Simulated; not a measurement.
# CaPb3Al, r2SCAN: a self-consistent calculation at fixed positions

Program: an electronic-structure code (development build), plane waves with its own PAW datasets. The cell is a crystal's, with a point defect. It was generated, and needn't be a real material.

## Input

Lengths are in Å, energies in eV and positions fractional. Keys for the starting density, mixing and convergence are left out.

```yaml
crystal:
  lattice:
    - [5.021346, 0.063018, 0.019555]
    - [0.063018, 5.205608, 0.009304]
    - [0.019555, 0.009304, 4.942128]
  atoms:
    - { symbol: Ca, position: [0.995088, 0.980956, 0.976316] }
    - { symbol: Pb, position: [0.020293, 0.451935, 0.474341] }
    - { symbol: Pb, position: [0.540921, 0.012312, 0.530249] }
    - { symbol: Pb, position: [0.520497, 0.488343, 0.999787] }
    - { symbol: Al, position: [0.51155, 0.971744, 0.988071] }
kpoints:
  mp_grid: { grid: [4, 4, 4], shift: [0.5, 0.0, 0.5] }
magnetization:
  spin_polarized: false
scf:
  occupations: { method: gaussian, width: 0.0364 }
  lower_state_search: "off"
hamiltonian:
  pseudopotentials: { kind: paw }
  xc: r2scan
basis:
  ecutwfc: 500
```

## Result

- Free energy: -38121.8006 eV per cell, -7624.3601 eV per atom (its zero depends on the PAW datasets)
- Energy extrapolated to zero smearing: -38121.7994 eV per cell
- Valence electrons: 55
- k-points at the start of the run: 32
- Spin: not polarised

Electrons near each atom are the smooth valence density's integral over a sphere (radii in Å: Ca 1.40, Pb 1.40, Al 1.40). The spheres may overlap, only waves up to 11 Å⁻¹ are summed, and the values aren't ionic charges.

| Atom | Electrons |
|---|---|
| Ca 1 | 8.69 |
| Pb 2 | 12.00 |
| Pb 3 | 12.29 |
| Pb 4 | 12.18 |
| Al 5 | 2.83 |

Long-wave Fourier components of the smooth valence density, as its integral over the cell times exp(-iG·r), in electrons:

| h k l | d, Å | Re | Im |
|---|---|---|---|
| 0 1 0 | 5.204 | -0.96 | -3.70 |
| 1 0 0 | 5.020 | -4.57 | 3.16 |
| 0 0 1 | 4.942 | -1.13 | 1.61 |
| 1 1 0 | 3.658 | -3.01 | 1.77 |
| 0 1 1 | 3.590 | -2.32 | 7.61 |
| 0 1 -1 | 3.577 | -1.47 | -0.51 |
| 1 -1 0 | 3.570 | -2.67 | 3.17 |
| 1 0 1 | 3.536 | -4.29 | -1.81 |
| 1 0 -1 | 3.508 | -2.97 | 2.43 |
| 1 1 1 | 2.952 | 25.4 | -0.13 |
| 1 1 -1 | 2.929 | 26.8 | -1.34 |
| 1 -1 1 | 2.898 | 25.7 | -5.53 |
| 1 -1 -1 | 2.889 | 25.0 | -6.48 |
| 0 2 0 | 2.602 | 22.8 | 4.77 |

This state isn't known to be the ground state.
